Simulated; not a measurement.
# Ce2Cu2, a composed functional: a self-consistent calculation at fixed positions

Program: an electronic-structure code (development build), plane waves with its own PAW datasets. The cell is disordered. It was generated, and needn't be a real material.

## Input

Lengths are in Å, energies in eV and positions fractional. Keys for the starting density, mixing and convergence are left out.

```yaml
crystal:
  lattice:
    - [4.661549, 0.028569, 0.75075]
    - [-0.592846, 4.475032, 1.433145]
    - [0.054363, -1.189466, 4.510471]
  atoms:
    - { symbol: Ce, position: [0.510686, 0.389839, 0.668756] }
    - { symbol: Ce, position: [0.333009, 0.853502, 0.176231] }
    - { symbol: Cu, position: [0.894968, 0.402689, 0.104302] }
    - { symbol: Cu, position: [0.911237, 0.973132, 0.797972] }
kpoints:
  mp_grid: { grid: [4, 4, 4], shift: [0.0, 0.0, 0.0] }
magnetization:
  spin_polarized: false
scf:
  occupations: { method: fermi_dirac }
  lower_state_search: standard
hamiltonian:
  pseudopotentials: { kind: paw }
  xc: { exchange: r2scan, correlation: pbesol }
basis:
  ecutwfc: 500
```

## Result

- Free energy: -26470.5702 eV per cell, -6617.6426 eV per atom (its zero depends on the PAW datasets)
- Energy extrapolated to zero smearing: -26470.3699 eV per cell
- Valence electrons: 62
- k-points at the start of the run: 36
- Spin: not polarised

Electrons near each atom are the smooth valence density's integral over a sphere (radii in Å: Ce 1.40, Cu 1.40). The spheres may overlap, only waves up to 11 Å⁻¹ are summed, and the values aren't ionic charges.

| Atom | Electrons |
|---|---|
| Ce 1 | 9.33 |
| Ce 2 | 9.30 |
| Cu 3 | 18.44 |
| Cu 4 | 18.43 |

Long-wave Fourier components of the smooth valence density, as the integral over the cell of the density times exp(-iG·r), in electrons:

| h k l | d, Å | Re | Im |
|---|---|---|---|
| 0 1 0 | 4.715 | 1.55 | -5.66 |
| 1 0 0 | 4.643 | 16.1 | 13.2 |
| 0 0 1 | 4.593 | 18.1 | 5.68 |
| 1 0 1 | 3.579 | 8.37 | 10.3 |
| 1 -1 0 | 3.448 | -2.61 | 0.59 |
| 0 1 1 | 3.398 | -2.94 | 13.0 |
| 0 1 -1 | 3.192 | -0.76 | -18.5 |
| 1 1 0 | 3.185 | 12.7 | -6.04 |
| 1 0 -1 | 3.022 | 19.7 | 4.64 |
| 1 -1 1 | 2.868 | -14.3 | 29.7 |
| 1 1 1 | 2.834 | -23.7 | 3.38 |
| 1 -1 -1 | 2.659 | -6.28 | -23.8 |
| 1 1 -1 | 2.443 | 19.0 | -22.0 |
| 0 2 0 | 2.358 | 16.2 | 21.5 |

This state isn't known to be the ground state. Spin polarisation was switched off, and a magnetic state may lie much lower.
